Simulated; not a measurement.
# Na2H2, LDA: a self-consistent calculation at fixed positions

Program: an electronic-structure code (development build), plane waves with its own PAW datasets. The cell is disordered. It was generated, and needn't be a real material.

## Input

Lengths are in Å, energies in eV and positions fractional. Keys for the starting density, mixing and convergence are left out.

```yaml
crystal:
  lattice:
    - [3.490641, -0.586339, -0.632476]
    - [-0.475185, 4.655261, -0.351128]
    - [0.497062, -0.142211, 3.763825]
  atoms:
    - { symbol: Na, position: [0.613645, 0.715862, 0.575484] }
    - { symbol: Na, position: [0.944983, 0.238544, 0.161716] }
    - { symbol: H, position: [0.971399, 0.756479, 0.080311] }
    - { symbol: H, position: [0.348663, 0.954471, 0.032468] }
kpoints:
  mp_grid: { grid: [5, 4, 5], shift: [0.0, 0.0, 0.5] }
magnetization:
  spin_polarized: false
scf:
  occupations: { method: fermi_dirac }
  lower_state_search: "off"
hamiltonian:
  pseudopotentials: { kind: paw }
  xc: lda
basis:
  ecutwfc: 420
```

## Result

- Free energy: -2963.4097 eV per cell, -740.8524 eV per atom (its zero depends on the PAW datasets)
- Energy extrapolated to zero smearing: -2963.4005 eV per cell
- Valence electrons: 20
- k-points at the start of the run: 51
- Spin: not polarised

Electrons near each atom are the smooth valence density's integral over a sphere (radii in Å: Na 1.40, H 0.66). The spheres may overlap, only waves up to 11 Å⁻¹ are summed, and the values aren't ionic charges.

| Atom | Electrons |
|---|---|
| Na 1 | 8.31 |
| Na 2 | 8.35 |
| H 3 | 0.57 |
| H 4 | 0.56 |

Long-wave Fourier components of the smooth valence density, as its integral over the cell times exp(-iG·r), in electrons:

| h k l | d, Å | Re | Im |
|---|---|---|---|
| 0 1 0 | 4.503 | -0.15 | 0.99 |
| 0 0 1 | 3.759 | -0.95 | -3.44 |
| 1 0 0 | 3.474 | 1.51 | 6.60 |
| 1 -1 0 | 3.168 | 3.17 | 9.32 |
| 0 1 -1 | 3.106 | 10.5 | -7.39 |
| 0 1 1 | 2.707 | -5.81 | -9.28 |
| 1 0 -1 | 2.652 | 7.56 | 4.59 |
| 1 1 0 | 2.465 | -0.85 | -10.9 |
| 1 0 1 | 2.461 | 7.15 | -9.95 |
| 1 -1 1 | 2.459 | -2.53 | 2.66 |
| 1 -1 -1 | 2.388 | -8.34 | -4.49 |
| 0 2 0 | 2.252 | -11.0 | -2.99 |
| 1 1 -1 | 2.195 | 5.36 | 4.80 |
| 1 -2 0 | 2.156 | -4.02 | -6.53 |

This state isn't known to be the ground state.
